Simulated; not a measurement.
# GeLiCr, a composed functional: a self-consistent calculation at fixed positions

Program: an electronic-structure code (development build), plane waves with its own PAW datasets. The cell is a known structure type with other elements put in, then strained and with its atoms displaced. It was generated, and needn't be a real material.

## Input

Lengths are in Å, energies in eV and positions fractional. Keys for the starting density, mixing and convergence are left out.

```yaml
crystal:
  lattice:
    - [-0.000154, 2.962412, 2.889928]
    - [2.994528, 0.03654, 2.853234]
    - [3.110599, 3.041789, -0.079531]
  atoms:
    - { symbol: Ge, position: [0.520378, 0.493178, 0.463905] }
    - { symbol: Li, position: [0.853653, 0.700805, 0.752044] }
    - { symbol: Cr, position: [0.222583, 0.289768, 0.291172] }
kpoints:
  mp_grid: { grid: [5, 5, 5], shift: [0.5, 0.5, 0.5] }
magnetization:
  spin_polarized: false
scf:
  occupations: { method: fermi_dirac }
  lower_state_search: "off"
hamiltonian:
  pseudopotentials: { kind: paw }
  xc: { exchange: r2scan, correlation: pbesol }
basis:
  ecutwfc: 500
```

## Result

- Free energy: -7897.9215 eV per cell, -2632.6405 eV per atom (its zero depends on the PAW datasets)
- Energy extrapolated to zero smearing: -7897.8391 eV per cell
- Valence electrons: 31
- k-points at the start of the run: 63
- Spin: not polarised

Electrons near each atom are the smooth valence density's integral over a sphere (radii in Å: Ge 1.40, Li 1.40, Cr 1.40). The spheres may overlap, only waves up to 11 Å⁻¹ are summed, and the values aren't ionic charges.

| Atom | Electrons |
|---|---|
| Ge 1 | 13.27 |
| Li 2 | 2.98 |
| Cr 3 | 13.17 |

Long-wave Fourier components of the smooth valence density, as its integral over the cell times exp(-iG·r), in electrons:

| h k l | d, Å | Re | Im |
|---|---|---|---|
| 0 0 1 | 3.547 | -13.0 | -10.3 |
| 1 0 0 | 3.425 | -7.34 | -7.03 |
| 1 1 1 | 3.422 | -7.68 | 6.14 |
| 0 1 0 | 3.370 | -13.5 | -8.26 |
| 0 1 1 | 3.049 | -0.54 | 6.74 |
| 1 0 1 | 2.982 | -1.05 | 2.94 |
| 1 1 0 | 2.909 | -1.31 | 0.51 |
| 1 1 2 | 2.174 | 14.6 | -1.79 |
| 1 0 -1 | 2.147 | 14.9 | -0.58 |
| 0 1 -1 | 2.097 | 16.0 | -0.85 |
| 1 -1 0 | 2.093 | 14.6 | 0.34 |
| 2 1 1 | 2.069 | 14.8 | -2.27 |
| 1 2 1 | 2.066 | 14.5 | -2.47 |
| 0 1 2 | 1.870 | -1.24 | -0.24 |

This state isn't known to be the ground state.
